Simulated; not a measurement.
# Hf2Br8, a composed functional: a self-consistent calculation at fixed positions

Program: an electronic-structure code (development build), plane waves with its own PAW datasets. The cell is a known structure type with other elements put in, at an estimated volume, with no exact symmetry. It was generated, and needn't be a real material.

## Input

Lengths are in Å, energies in eV and positions fractional. Keys for the starting density, mixing and convergence are left out.

```yaml
crystal:
  lattice:
    - [6.6499894, 0.02619289, -0.05584828]
    - [0.03053928, 7.8013834, -0.02161738]
    - [-2.17867544, -0.02555096, 6.38040171]
  atoms:
    - { symbol: Hf, position: [0.470465, 0.341539, 0.238938] }
    - { symbol: Hf, position: [0.521511, 0.692306, 0.748531] }
    - { symbol: Br, position: [0.228599, 0.581641, 0.992004] }
    - { symbol: Br, position: [0.725651, 0.624453, 0.498638] }
    - { symbol: Br, position: [0.718494, 0.422785, 0.984068] }
    - { symbol: Br, position: [0.270746, 0.382106, 0.515935] }
    - { symbol: Br, position: [0.224851, 0.132141, 0.051795] }
    - { symbol: Br, position: [0.780865, 0.116554, 0.499944] }
    - { symbol: Br, position: [0.780915, 0.844193, 0.978647] }
    - { symbol: Br, position: [0.22894, 0.852573, 0.505683] }
kpoints:
  mp_grid: { grid: [3, 3, 3], shift: [0.5, 0.5, 0.0] }
magnetization:
  spin_polarized: false
scf:
  occupations: { method: fermi_dirac }
  lower_state_search: "off"
hamiltonian:
  pseudopotentials: { kind: paw }
  xc: { exchange: b88, correlation: lyp }
basis:
  ecutwfc: 420
```

## Result

- Free energy: -53861.1525 eV per cell, -5386.1153 eV per atom (its zero depends on the PAW datasets)
- Energy extrapolated to zero smearing: -53861.1525 eV per cell
- Valence electrons: 108
- k-points at the start of the run: 14
- Spin: not polarised

Electrons near each atom are the smooth valence density's integral over a sphere (radii in Å: Hf 1.40, Br 1.40). The spheres may overlap, only waves up to 11 Å⁻¹ are summed, and the values aren't ionic charges.

| Atom | Electrons |
|---|---|
| Hf 1 | 23.81 |
| Hf 2 | 24.12 |
| Br 3 | 6.10 |
| Br 4 | 6.14 |
| Br 5 | 6.13 |
| Br 6 | 6.10 |
| Br 7 | 6.18 |
| Br 8 | 6.02 |
| Br 9 | 6.30 |
| Br 10 | 6.15 |

Long-wave Fourier components of the smooth valence density, as its integral over the cell times exp(-iG·r), in electrons:

| h k l | d, Å | Re | Im |
|---|---|---|---|
| 0 1 0 | 7.801 | -25.3 | 3.91 |
| 0 0 1 | 6.362 | 0.83 | 0.62 |
| 1 0 0 | 6.275 | -43.7 | -1.31 |
| 1 0 -1 | 5.462 | 8.99 | 0.32 |
| 0 1 -1 | 4.943 | 36.6 | -3.93 |
| 0 1 1 | 4.917 | -42.9 | 0.95 |
| 1 1 0 | 4.903 | 13.9 | -0.06 |
| 1 -1 0 | 4.876 | 31.1 | 2.93 |
| 1 1 -1 | 4.495 | -41.5 | 3.89 |
| 1 -1 -1 | 4.455 | 37.7 | 1.46 |
| 0 2 0 | 3.901 | -20.9 | 4.24 |
| 1 0 1 | 3.872 | -8.11 | -0.58 |
| 1 1 1 | 3.469 | 31.7 | -0.87 |
| 1 -1 1 | 3.468 | -28.0 | -7.44 |

This state isn't known to be the ground state.
